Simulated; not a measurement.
# Sr2Se2, PBE0: a self-consistent calculation at fixed positions

Program: an electronic-structure code (development build), plane waves with its own PAW datasets. The cell is strained, with displaced atoms. It was generated, and needn't be a real material.

## Input

Lengths are in Å, energies in eV and positions fractional. Keys for the starting density, mixing and convergence are left out.

```yaml
crystal:
  lattice:
    - [-3.163745, 6.297554, 3.142451]
    - [3.154043, 0.002949, 3.12685]
    - [3.150344, 3.138752, 0.006649]
  atoms:
    - { symbol: Sr, position: [0.011507, 0.991117, 0.978367] }
    - { symbol: Sr, position: [0.503303, 0.498816, 0.979145] }
    - { symbol: Se, position: [0.245644, 0.761913, 0.477796] }
    - { symbol: Se, position: [0.761391, 0.252129, 0.500859] }
kpoints:
  mp_grid: { grid: [2, 3, 3], shift: [0, 0, 0] }
magnetization:
  spin_polarized: false
scf:
  occupations: { method: fermi_dirac, width: 0.0622 }
hamiltonian:
  pseudopotentials: { kind: paw }
  xc: pbe0
basis:
  ecutwfc: 420
```

## Result

The hybrid ran on the mesh above. Its free energy and density were then corrected to a 3×5×5 mesh, by adding the change that a PBE run showed between the two meshes.

- Free energy: -18043.0289 eV per cell, -4510.7572 eV per atom (its zero depends on the PAW datasets)
- Valence electrons: 52
- k-points at the start of the run: 10
- Spin: not polarised

Electrons near each atom are the smooth valence density's integral over a sphere (radii in Å: Sr 1.40, Se 1.40). The spheres may overlap, only waves up to 11 Å⁻¹ are summed, and the values aren't ionic charges.

| Atom | Electrons |
|---|---|
| Sr 1 | 8.05 |
| Sr 2 | 8.02 |
| Se 3 | 15.14 |
| Se 4 | 15.12 |

Long-wave Fourier components of the smooth valence density, as the integral over the cell of the density times exp(-iG·r), in electrons:

| h k l | d, Å | Re | Im |
|---|---|---|---|
| 1 0 0 | 7.274 | 1.48 | -0.45 |
| 0 1 1 | 3.799 | 1.02 | 0.33 |
| 1 0 1 | 3.783 | -3.03 | -0.40 |
| 0 1 0 | 3.772 | 0.78 | 0.25 |
| 2 0 0 | 3.637 | -13.2 | 0.03 |
| 1 1 1 | 3.630 | -13.3 | 1.32 |
| 1 -1 0 | 3.625 | -13.3 | -1.42 |
| 0 0 1 | 3.619 | -13.3 | -0.14 |
| 1 -1 -1 | 3.155 | 32.2 | -3.06 |
| 2 0 1 | 3.143 | 32.0 | 0.90 |
| 1 1 0 | 3.127 | 32.2 | -1.64 |
| 2 -1 0 | 2.890 | -2.83 | -0.67 |
| 2 1 1 | 2.883 | -2.95 | -0.15 |
| 1 0 -1 | 2.880 | 0.46 | -0.29 |

This state isn't known to be the ground state.
